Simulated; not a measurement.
# F4KBeLu2Si4Co4, PBE: a self-consistent calculation at fixed positions

Program: an electronic-structure code (development build), plane waves with its own PAW datasets. The cell is a stack of two films. It was generated, and needn't be a real material.

## Input

Lengths are in Å, energies in eV and positions fractional. Keys for the starting density, mixing and convergence are left out.

```yaml
crystal:
  lattice:
    - [4.036812, 0.02409, 0.070919]
    - [2.051764, 5.749541, 0.136412]
    - [0.200167, 0.205755, 11.315305]
  atoms:
    - { symbol: F, position: [0.74139, 0.91279, 0.1352] }
    - { symbol: F, position: [0.311356, 0.765413, 0.231549] }
    - { symbol: F, position: [0.087579, 0.194545, 0.047314] }
    - { symbol: F, position: [0.970339, 0.485776, 0.312543] }
    - { symbol: K, position: [0.531068, 0.334119, 0.17963] }
    - { symbol: Be, position: [0.257812, 0.88042, 0.014879] }
    - { symbol: Lu, position: [0.628417, 0.147558, 0.62379] }
    - { symbol: Lu, position: [0.46827, 0.481555, 0.921476] }
    - { symbol: Si, position: [0.104265, 0.199652, 0.441966] }
    - { symbol: Si, position: [0.954283, 0.524881, 0.739014] }
    - { symbol: Si, position: [0.316931, 0.788954, 0.511614] }
    - { symbol: Si, position: [0.160972, 0.11977, 0.809072] }
    - { symbol: Co, position: [0.896331, 0.586172, 0.546795] }
    - { symbol: Co, position: [0.753336, 0.898827, 0.853135] }
    - { symbol: Co, position: [0.498675, 0.424584, 0.404976] }
    - { symbol: Co, position: [0.333396, 0.733341, 0.697214] }
kpoints:
  mp_grid: { grid: [5, 3, 2], shift: [0.5, 0.0, 0.0] }
magnetization:
  spin_polarized: false
scf:
  occupations: { method: fermi_dirac }
  lower_state_search: "off"
hamiltonian:
  pseudopotentials: { kind: paw }
  xc: pbe
basis:
  ecutwfc: 420
```

## Result

- Free energy: -57376.5281 eV per cell, -3586.0330 eV per atom (its zero depends on the PAW datasets)
- Energy extrapolated to zero smearing: -57376.3465 eV per cell
- Valence electrons: 173
- k-points at the start of the run: 16
- Spin: not polarised

Electrons near each atom are the smooth valence density's integral over a sphere (radii in Å: F 0.96, K 1.40, Be 1.31, Lu 1.40, Si 1.40, Co 1.39). The spheres may overlap, only waves up to 11 Å⁻¹ are summed, and the values aren't ionic charges.

| Atom | Electrons |
|---|---|
| F 1 | 6.57 |
| F 2 | 6.57 |
| F 3 | 6.67 |
| F 4 | 6.63 |
| K 5 | 7.97 |
| Be 6 | 1.53 |
| Lu 7 | 22.85 |
| Lu 8 | 22.80 |
| Si 9 | 3.36 |
| Si 10 | 3.74 |
| Si 11 | 3.69 |
| Si 12 | 3.46 |
| Co 13 | 16.81 |
| Co 14 | 16.53 |
| Co 15 | 16.52 |
| Co 16 | 16.93 |

Long-wave Fourier components of the smooth valence density, as its integral over the cell times exp(-iG·r), in electrons:

| h k l | d, Å | Re | Im |
|---|---|---|---|
| 0 0 1 | 11.305 | -12.2 | 30.4 |
| 0 1 0 | 5.734 | -24.5 | 2.12 |
| 0 0 2 | 5.652 | 4.39 | -2.76 |
| 0 1 1 | 5.189 | -1.92 | 17.1 |
| 0 1 -1 | 5.043 | 23.7 | -9.81 |
| 0 1 2 | 4.099 | -21.3 | -45.4 |
| 0 1 -2 | 3.956 | -15.0 | 11.1 |
| 1 1 0 | 3.819 | 22.8 | 29.6 |
| 1 0 0 | 3.793 | -36.0 | 15.6 |
| 0 0 3 | 3.768 | 0.81 | 25.5 |
| 1 1 1 | 3.668 | -4.02 | 0.97 |
| 1 0 1 | 3.619 | -13.5 | -17.9 |
| 1 0 -1 | 3.574 | 4.91 | 3.53 |
| 1 1 -1 | 3.570 | 20.8 | -5.50 |

This state isn't known to be the ground state.
